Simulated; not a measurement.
# Na2I2O6, PBE: a self-consistent calculation at fixed positions

Program: an electronic-structure code (development build), plane waves with its own PAW datasets. The cell is disordered. It was generated, and needn't be a real material.

## Input

Lengths are in Å, energies in eV and positions fractional. Keys for the starting density, mixing and convergence are left out.

```yaml
crystal:
  lattice:
    - [5.986972, -1.017421, -1.955671]
    - [1.250144, 5.239517, -0.555801]
    - [4.812523, -0.612038, 5.252891]
  atoms:
    - { symbol: Na, position: [0.500766, 0.909696, 0.186517] }
    - { symbol: Na, position: [0.378315, 0.578467, 0.692814] }
    - { symbol: I, position: [0.9532, 0.155978, 0.244448] }
    - { symbol: I, position: [0.913547, 0.964082, 0.687539] }
    - { symbol: O, position: [0.923934, 0.571193, 0.040116] }
    - { symbol: O, position: [0.654406, 0.3769, 0.921779] }
    - { symbol: O, position: [0.18167, 0.572165, 0.164802] }
    - { symbol: O, position: [0.222767, 0.095662, 0.831794] }
    - { symbol: O, position: [0.221551, 0.359011, 0.407756] }
    - { symbol: O, position: [0.865339, 0.484377, 0.608574] }
kpoints:
  mp_grid: { grid: [3, 4, 3], shift: [0.5, 0.0, 0.0] }
magnetization:
  spin_polarized: false
scf:
  occupations: { method: fermi_dirac }
  lower_state_search: "off"
hamiltonian:
  pseudopotentials: { kind: paw }
  xc: pbe
basis:
  ecutwfc: 420
```

## Result

- Free energy: -21380.6397 eV per cell, -2138.0640 eV per atom (its zero depends on the PAW datasets)
- Energy extrapolated to zero smearing: -21380.4287 eV per cell
- Valence electrons: 88
- k-points at the start of the run: 19
- Spin: not polarised

Electrons near each atom are the smooth valence density's integral over a sphere (radii in Å: Na 1.40, I 1.40, O 0.95). The spheres may overlap, only waves up to 11 Å⁻¹ are summed, and the values aren't ionic charges.

| Atom | Electrons |
|---|---|
| Na 1 | 8.08 |
| Na 2 | 8.08 |
| I 3 | 14.70 |
| I 4 | 14.74 |
| O 5 | 5.18 |
| O 6 | 5.17 |
| O 7 | 5.17 |
| O 8 | 5.24 |
| O 9 | 5.21 |
| O 10 | 5.18 |

Long-wave Fourier components of the smooth valence density, as its integral over the cell times exp(-iG·r), in electrons:

| h k l | d, Å | Re | Im |
|---|---|---|---|
| 0 0 1 | 6.482 | 2.33 | 0.89 |
| 1 0 0 | 5.758 | 22.0 | 1.27 |
| 1 0 1 | 5.649 | -9.43 | -0.66 |
| 0 1 0 | 5.385 | 2.88 | -7.58 |
| 0 1 -1 | 4.241 | 6.69 | 3.18 |
| 1 1 0 | 4.156 | 9.91 | -3.41 |
| 0 1 1 | 4.050 | -8.57 | -0.57 |
| 1 1 1 | 4.024 | -11.8 | 7.65 |
| 1 -1 1 | 3.783 | 5.18 | 6.41 |
| 1 -1 0 | 3.743 | 6.40 | 16.6 |
| 1 0 -1 | 3.614 | -1.25 | 3.85 |
| 1 0 2 | 3.533 | -0.01 | -3.06 |
| 0 0 2 | 3.241 | -23.4 | -16.2 |
| 2 0 1 | 3.175 | -9.03 | -21.1 |

This state isn't known to be the ground state.
